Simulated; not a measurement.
# F12As2Ba, a composed functional: a self-consistent calculation at fixed positions

Program: an electronic-structure code (development build), plane waves with its own PAW datasets. The cell is a known structure type with other elements put in, then strained and with its atoms displaced. It was generated, and needn't be a real material.

## Input

Lengths are in Å, energies in eV and positions fractional. Keys for the starting density, mixing and convergence are left out.

```yaml
crystal:
  lattice:
    - [4.831828, -0.020833, -0.041956]
    - [-2.258732, 4.580815, 0.075573]
    - [-1.572208, -3.129281, 7.719899]
  atoms:
    - { symbol: F, position: [0.272651, 0.855497, 0.507748] }
    - { symbol: As, position: [0.897399, 0.627709, 0.395468] }
    - { symbol: As, position: [0.567169, 0.240647, 0.892086] }
    - { symbol: F, position: [0.1759, 0.007042, 0.762729] }
    - { symbol: F, position: [0.800926, 0.826758, 0.510761] }
    - { symbol: F, position: [0.472505, 0.50331, 0.029202] }
    - { symbol: F, position: [0.623218, 0.483957, 0.768296] }
    - { symbol: F, position: [0.681178, 0.02573, 0.771957] }
    - { symbol: F, position: [0.002411, 0.389319, 0.268831] }
    - { symbol: F, position: [0.501518, 0.370606, 0.270172] }
    - { symbol: F, position: [0.526015, 0.037776, 0.030899] }
    - { symbol: F, position: [0.961869, 0.857638, 0.27092] }
    - { symbol: F, position: [0.974249, 0.518108, 0.014491] }
    - { symbol: Ba, position: [0.020104, 0.017, 0.004858] }
    - { symbol: F, position: [0.838931, 0.39909, 0.506282] }
kpoints:
  mp_grid: { grid: [5, 4, 3], shift: [0.0, 0.5, 0.0] }
magnetization:
  spin_polarized: false
scf:
  occupations: { method: fermi_dirac, width: 0.0723 }
  lower_state_search: "off"
hamiltonian:
  pseudopotentials: { kind: paw }
  xc: { exchange: { rpbe: 0.65, slater: 0.35 }, correlation: lda }
basis:
  ecutwfc: 420
```

## Result

- Free energy: -25369.5876 eV per cell, -1691.3058 eV per atom (its zero depends on the PAW datasets)
- Energy extrapolated to zero smearing: -25369.5876 eV per cell
- Valence electrons: 124
- k-points at the start of the run: 30
- Spin: not polarised

Electrons near each atom are the smooth valence density's integral over a sphere (radii in Å: F 0.96, As 1.40, Ba 1.40). The spheres may overlap, only waves up to 11 Å⁻¹ are summed, and the values aren't ionic charges.

| Atom | Electrons |
|---|---|
| F 1 | 6.97 |
| As 2 | 20.06 |
| As 3 | 17.82 |
| F 4 | 6.87 |
| F 5 | 7.03 |
| F 6 | 6.78 |
| F 7 | 6.78 |
| F 8 | 6.87 |
| F 9 | 6.85 |
| F 10 | 6.90 |
| F 11 | 6.85 |
| F 12 | 6.85 |
| F 13 | 6.84 |
| Ba 14 | 7.72 |
| F 15 | 6.90 |

Long-wave Fourier components of the smooth valence density, as the integral over the cell of the density times exp(-iG·r), in electrons:

| h k l | d, Å | Re | Im |
|---|---|---|---|
| 0 0 1 | 7.744 | 7.14 | -2.29 |
| 0 1 -1 | 4.485 | -4.05 | -41.0 |
| 0 1 0 | 4.255 | -5.53 | -3.36 |
| 1 0 -1 | 4.244 | -19.6 | 14.8 |
| 1 -1 0 | 4.219 | -4.22 | -36.3 |
| 1 0 0 | 4.065 | 4.19 | 22.5 |
| 0 0 2 | 3.872 | 10.4 | 22.5 |
| 1 -1 1 | 3.717 | 1.17 | 1.70 |
| 1 -1 -1 | 3.692 | 0.43 | 7.31 |
| 0 1 -2 | 3.591 | -7.02 | 16.2 |
| 1 0 -2 | 3.453 | 13.4 | 0.89 |
| 0 1 1 | 3.260 | 12.5 | -5.28 |
| 1 0 1 | 3.180 | -21.9 | -23.4 |
| 1 -1 2 | 2.864 | 4.35 | -3.93 |

This state isn't known to be the ground state.
